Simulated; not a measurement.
# Se8Cr5TlMo, r2SCAN: a self-consistent calculation at fixed positions

Program: an electronic-structure code (development build), plane waves with its own PAW datasets. The cell is a crystal's, with a point defect. It was generated, and needn't be a real material.

## Input

Lengths are in Å, energies in eV and positions fractional. Keys for the starting density, mixing and convergence are left out.

```yaml
crystal:
  lattice:
    - [-0.002034, 3.781909, -0.13473]
    - [9.704293, -1.896246, 0.083768]
    - [2.339735, 0.322932, -8.640917]
  atoms:
    - { symbol: Se, position: [0.910185, 0.855528, 0.670275] }
    - { symbol: Se, position: [0.053086, 0.137502, 0.353028] }
    - { symbol: Cr, position: [0.806859, 0.602235, 0.835907] }
    - { symbol: Cr, position: [0.207011, 0.419063, 0.166516] }
    - { symbol: Se, position: [0.69716, 0.337652, 0.004287] }
    - { symbol: Se, position: [0.328167, 0.662426, 0.987391] }
    - { symbol: Cr, position: [0.16318, 0.312887, 0.508305] }
    - { symbol: Cr, position: [0.845386, 0.689539, 0.469213] }
    - { symbol: Se, position: [0.566288, 0.160298, 0.696752] }
    - { symbol: Se, position: [0.439712, 0.840029, 0.315031] }
    - { symbol: Se, position: [0.284618, 0.515754, 0.651496] }
    - { symbol: Se, position: [0.736243, 0.481513, 0.34554] }
    - { symbol: Cr, position: [0.505516, 0.007163, 0.500752] }
    - { symbol: Tl, position: [0.005996, 0.01117, 0.004363] }
    - { symbol: Mo, position: [0.164807, 0.263472, 0.825007] }
kpoints:
  mp_grid: { grid: [5, 2, 2], shift: [0.0, 0.0, 0.5] }
magnetization:
  spin_polarized: false
scf:
  occupations: { method: fermi_dirac }
  lower_state_search: "off"
hamiltonian:
  pseudopotentials: { kind: paw }
  xc: r2scan
basis:
  ecutwfc: 500
```

## Result

- Free energy: -77162.5948 eV per cell, -5144.1730 eV per atom (its zero depends on the PAW datasets)
- Energy extrapolated to zero smearing: -77162.1224 eV per cell
- Valence electrons: 225
- k-points at the start of the run: 10
- Spin: not polarised

Electrons near each atom are the smooth valence density's integral over a sphere (radii in Å: Se 1.40, Cr 1.40, Tl 1.40, Mo 1.40). The spheres may overlap, only waves up to 11 Å⁻¹ are summed, and the values aren't ionic charges.

| Atom | Electrons |
|---|---|
| Se 1 | 15.06 |
| Se 2 | 15.19 |
| Cr 3 | 13.19 |
| Cr 4 | 13.10 |
| Se 5 | 15.18 |
| Se 6 | 15.10 |
| Cr 7 | 13.23 |
| Cr 8 | 13.07 |
| Se 9 | 15.26 |
| Se 10 | 15.01 |
| Se 11 | 15.16 |
| Se 12 | 15.11 |
| Cr 13 | 13.27 |
| Tl 14 | 11.26 |
| Mo 15 | 12.78 |

Long-wave Fourier components of the smooth valence density, as its integral over the cell times exp(-iG·r), in electrons:

| h k l | d, Å | Re | Im |
|---|---|---|---|
| 0 1 0 | 9.369 | -18.8 | -12.6 |
| 0 0 1 | 8.628 | -22.8 | 11.5 |
| 0 1 1 | 7.375 | -15.9 | -3.84 |
| 0 1 -1 | 5.655 | -19.1 | -4.68 |
| 0 2 0 | 4.684 | 0.48 | -1.40 |
| 0 2 1 | 4.656 | 15.1 | -12.7 |
| 0 1 2 | 4.375 | -3.49 | 1.86 |
| 0 0 2 | 4.314 | 12.2 | 15.1 |
| 0 2 -1 | 3.730 | -24.8 | 11.0 |
| 1 -1 0 | 3.714 | 12.1 | 9.00 |
| 0 2 2 | 3.687 | 19.1 | -17.0 |
| 1 0 0 | 3.686 | 6.28 | -4.59 |
| 0 1 -2 | 3.580 | 3.67 | 1.72 |
| 1 0 1 | 3.550 | -3.25 | -1.57 |

This state isn't known to be the ground state.
